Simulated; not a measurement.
# B2Co2Sm, PBE with spin-orbit coupling: a self-consistent calculation at fixed positions

Program: an electronic-structure code (development build), plane waves with its own PAW datasets. The cell is strained, with displaced atoms. It was generated, and needn't be a real material.

## Input

Lengths are in Å, energies in eV and positions fractional. Keys for the starting density, mixing and convergence are left out.

```yaml
crystal:
  lattice:
    - [0.036119, 3.755627, 0.040484]
    - [3.630227, 0.036119, -0.106907]
    - [1.978485, 1.840846, -5.121372]
  atoms:
    - { symbol: B, position: [0.38245, 0.380556, 0.246308] }
    - { symbol: B, position: [0.625099, 0.632975, 0.74506] }
    - { symbol: Co, position: [0.760951, 0.250906, 0.493979], spin: 3, spin_axis: [0.34167, 0.3179, -0.88442] }
    - { symbol: Co, position: [0.253022, 0.750951, 0.496437], spin: 3, spin_axis: [0.34167, 0.3179, -0.88442] }
    - { symbol: Sm, position: [0.995508, 0.001693, 0.001963], spin: 5, spin_axis: [0.34167, 0.3179, -0.88442] }
kpoints:
  mp_grid: { grid: [5, 5, 4], shift: [0.0, 0.0, 0.5] }
magnetization:
  noncollinear: true
  spin_orbit: true
scf:
  occupations: { method: methfessel_paxton, width: 0.1751 }
hamiltonian:
  pseudopotentials: { kind: paw_fr }
  xc: pbe
basis:
  ecutwfc: 420
```

## Result

- Free energy: -18818.2347 eV per cell, -3763.6469 eV per atom (its zero depends on the PAW datasets)
- Energy extrapolated to zero smearing: -18818.2327 eV per cell
- Valence electrons: 56
- k-points at the start of the run: 100
- Spin: spinor wavefunctions
- Total spin moment of the cell: about (3.3, 0.7, -4.0) μB

Electrons near each atom are the smooth valence density's integral over a sphere (radii in Å: B 1.15, Co 1.39, Sm 1.40). The spheres may overlap, only waves up to 11 Å⁻¹ are summed, and the values aren't ionic charges. The spin moments are the program's own, under a smooth weight round each atom that overlaps its neighbours', so an atom can show some of a neighbour's spin and they needn't add up to the total.

| Atom | Electrons | Spin moment (x, y, z), μB |
|---|---|---|
| B 1 | 2.60 | 0.01, 0.00, -0.02 |
| B 2 | 2.58 | 0.01, 0.00, -0.02 |
| Co 3 | 16.82 | -0.11, -0.02, 0.14 |
| Co 4 | 16.82 | -0.11, -0.02, 0.14 |
| Sm 5 | 13.76 | 3.16, 0.69, -3.89 |

Long-wave Fourier components of the smooth valence density, as its integral over the cell times exp(-iG·r), in electrons:

| h k l | d, Å | Re | Im |
|---|---|---|---|
| 0 0 1 | 5.081 | -17.9 | -1.07 |
| 1 0 0 | 3.548 | 8.27 | 0.32 |
| 1 0 1 | 3.496 | 7.18 | 0.16 |
| 0 1 1 | 3.479 | 7.33 | -0.19 |
| 0 1 0 | 3.353 | 7.42 | -0.01 |
| 1 1 1 | 2.635 | -13.7 | 0.41 |
| 1 -1 0 | 2.582 | -13.7 | 1.21 |
| 0 1 2 | 2.550 | 9.04 | -0.22 |
| 1 0 -1 | 2.543 | 7.88 | 0.28 |
| 0 0 2 | 2.540 | 28.0 | 1.09 |
| 1 0 2 | 2.487 | 8.62 | 0.08 |
| 0 1 -1 | 2.406 | 8.12 | -0.08 |
| 1 1 2 | 2.365 | 28.3 | 0.18 |
| 1 -1 -1 | 2.356 | 28.2 | -1.15 |

This state isn't known to be the ground state. An open f shell has many self-consistent states, and a run often ends in a higher one.
